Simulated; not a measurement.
# La4O4Se3Cu, PBE: a self-consistent calculation at fixed positions

Program: an electronic-structure code (development build), plane waves with its own PAW datasets. The cell is a crystal's, with a point defect. It was generated, and needn't be a real material.

## Input

Lengths are in Å, energies in eV and positions fractional. Keys for the starting density, mixing and convergence are left out.

```yaml
crystal:
  lattice:
    - [-0.009587, 0.005814, 4.271199]
    - [0.013739, -8.975024, -0.012177]
    - [6.905294, -0.007675, 2.120134]
  atoms:
    - { symbol: La, position: [0.953711, 0.516106, 0.043075] }
    - { symbol: O, position: [0.345846, 0.520795, 0.216582] }
    - { symbol: Se, position: [0.707608, 0.99843, 0.622277] }
    - { symbol: Se, position: [0.679924, 0.630701, 0.699789] }
    - { symbol: Se, position: [0.631465, 0.35331, 0.668601] }
    - { symbol: La, position: [0.276387, 0.752707, 0.367195] }
    - { symbol: La, position: [0.320312, 0.188482, 0.368449] }
    - { symbol: La, position: [0.967409, 0.942632, 0.966576] }
    - { symbol: O, position: [0.888003, 0.754735, 0.147438] }
    - { symbol: O, position: [0.865735, 0.280728, 0.210099] }
    - { symbol: O, position: [0.386068, 0.969183, 0.165998] }
    - { symbol: Cu, position: [0.826472, 0.518846, 0.428171] }
kpoints:
  mp_grid: { grid: [5, 2, 3], shift: [0.5, 0.5, 0.5] }
magnetization:
  spin_polarized: false
scf:
  occupations: { method: fermi_dirac }
  lower_state_search: "off"
hamiltonian:
  pseudopotentials: { kind: paw }
  xc: pbe
basis:
  ecutwfc: 420
```

## Result

- Free energy: -50318.4354 eV per cell, -4193.2029 eV per atom (its zero depends on the PAW datasets)
- Energy extrapolated to zero smearing: -50318.3358 eV per cell
- Valence electrons: 135
- k-points at the start of the run: 15
- Spin: not polarised

Electrons near each atom are the smooth valence density's integral over a sphere (radii in Å: La 1.40, O 0.95, Se 1.40, Cu 1.40). The spheres may overlap, only waves up to 11 Å⁻¹ are summed, and the values aren't ionic charges.

| Atom | Electrons |
|---|---|
| La 1 | 8.34 |
| O 2 | 5.62 |
| Se 3 | 15.03 |
| Se 4 | 15.26 |
| Se 5 | 15.12 |
| La 6 | 8.27 |
| La 7 | 8.14 |
| La 8 | 8.30 |
| O 9 | 5.74 |
| O 10 | 5.58 |
| O 11 | 5.64 |
| Cu 12 | 19.02 |

Long-wave Fourier components of the smooth valence density, as its integral over the cell times exp(-iG·r), in electrons:

| h k l | d, Å | Re | Im |
|---|---|---|---|
| 0 1 0 | 8.975 | -20.4 | 8.32 |
| 0 0 1 | 6.910 | -24.4 | -4.95 |
| 0 1 1 | 5.483 | 13.2 | 9.82 |
| 0 1 -1 | 5.467 | 9.76 | 2.35 |
| 0 2 0 | 4.487 | 24.9 | -2.42 |
| 1 0 0 | 4.086 | -1.26 | 39.1 |
| 1 0 1 | 4.076 | -14.4 | -35.5 |
| 0 2 1 | 3.769 | -7.73 | 11.9 |
| 0 2 -1 | 3.758 | -4.19 | 3.25 |
| 1 -1 0 | 3.724 | -3.74 | -24.0 |
| 1 1 0 | 3.714 | -5.30 | -10.5 |
| 1 -1 1 | 3.713 | 3.70 | 25.5 |
| 1 1 1 | 3.708 | -2.94 | 17.7 |
| 0 0 2 | 3.455 | -10.5 | -21.0 |

This state isn't known to be the ground state.
